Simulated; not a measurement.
# Sr2H2Br2Pt4Co4, r2SCAN +U: a self-consistent calculation at fixed positions

Program: an electronic-structure code (development build), plane waves with its own PAW datasets. The cell is a stack of two films. It was generated, and needn't be a real material.

## Input

Lengths are in Å, energies in eV and positions fractional. Keys for the starting density, mixing and convergence are left out.

```yaml
crystal:
  lattice:
    - [3.983923, -0.032584, -0.014238]
    - [0.033086, -4.049744, -0.022625]
    - [-0.056017, 0.087665, 15.719521]
  atoms:
    - { symbol: Sr, position: [0.219882, 0.867558, 0.152843] }
    - { symbol: Sr, position: [0.702661, 0.376095, 0.463635] }
    - { symbol: H, position: [0.696169, 0.866642, 0.047177] }
    - { symbol: H, position: [0.219851, 0.370723, 0.053961] }
    - { symbol: Br, position: [0.219678, 0.862937, 0.393997] }
    - { symbol: Br, position: [0.714228, 0.380557, 0.229517] }
    - { symbol: Pt, position: [0.900202, 0.58364, 0.591206] }
    - { symbol: Pt, position: [0.883557, 0.075111, 0.702149] }
    - { symbol: Pt, position: [0.911196, 0.572281, 0.815141] }
    - { symbol: Pt, position: [0.903666, 0.076144, 0.917555] }
    - { symbol: Co, position: [0.407869, 0.079751, 0.596299] }
    - { symbol: Co, position: [0.396897, 0.590038, 0.703509] }
    - { symbol: Co, position: [0.403555, 0.068322, 0.812995] }
    - { symbol: Co, position: [0.403958, 0.576667, 0.921997] }
kpoints:
  mp_grid: { grid: [5, 5, 2], shift: [0.0, 0.5, 0.0] }
magnetization:
  spin_polarized: false
scf:
  occupations: { method: gaussian, width: 0.2634 }
  lower_state_search: "off"
hamiltonian:
  pseudopotentials: { kind: paw }
  xc: r2scan
  hubbard:
    projectors: all-electron-ortho-atomic
    sites: [{ species: Co, l: d, u_eff: 5.9 }]
basis:
  ecutwfc: 500
```

## Result

- Free energy: -83388.7346 eV per cell, -5956.3382 eV per atom (its zero depends on the PAW datasets)
- Energy extrapolated to zero smearing: -83388.6624 eV per cell
- Valence electrons: 176
- k-points at the start of the run: 26
- Spin: not polarised

Electrons near each atom are the smooth valence density's integral over a sphere (radii in Å: Sr 1.40, H 0.66, Br 1.40, Pt 1.40, Co 1.39). The spheres may overlap, only waves up to 11 Å⁻¹ are summed, and the values aren't ionic charges.

| Atom | Electrons |
|---|---|
| Sr 1 | 8.00 |
| Sr 2 | 8.46 |
| H 3 | 0.56 |
| H 4 | 0.59 |
| Br 5 | 6.17 |
| Br 6 | 6.18 |
| Pt 7 | 17.26 |
| Pt 8 | 17.14 |
| Pt 9 | 17.17 |
| Pt 10 | 16.94 |
| Co 11 | 16.46 |
| Co 12 | 16.55 |
| Co 13 | 16.62 |
| Co 14 | 16.24 |

Eigenvalues of the Hubbard occupation matrices (for one spin):

- Co 11 3d: 0.08 0.95 0.96 0.97 0.99
- Co 12 3d: 0.10 0.90 0.95 0.98 0.98
- Co 13 3d: 0.12 0.90 0.93 0.97 0.98
- Co 14 3d: 0.07 0.89 0.96 0.98 0.99

Long-wave Fourier components of the smooth valence density, as its integral over the cell times exp(-iG·r), in electrons:

| h k l | d, Å | Re | Im |
|---|---|---|---|
| 0 0 1 | 15.719 | -1.47 | 78.8 |
| 0 0 2 | 7.859 | -18.0 | 1.69 |
| 0 0 3 | 5.239 | -8.56 | 22.1 |
| 0 1 0 | 4.049 | 0.28 | 2.23 |
| 1 0 0 | 3.983 | -4.30 | -1.03 |
| 0 1 -1 | 3.932 | 2.25 | 3.17 |
| 0 0 4 | 3.930 | -22.4 | 14.2 |
| 0 1 1 | 3.911 | 3.33 | 4.50 |
| 1 0 -1 | 3.868 | 2.80 | -3.60 |
| 1 0 1 | 3.855 | 0.66 | -9.31 |
| 0 1 -2 | 3.616 | -5.76 | 1.10 |
| 0 1 2 | 3.583 | -1.36 | -5.12 |
| 1 0 -2 | 3.563 | 2.31 | 2.15 |
| 1 0 2 | 3.543 | -1.70 | 3.63 |

This state isn't known to be the ground state.
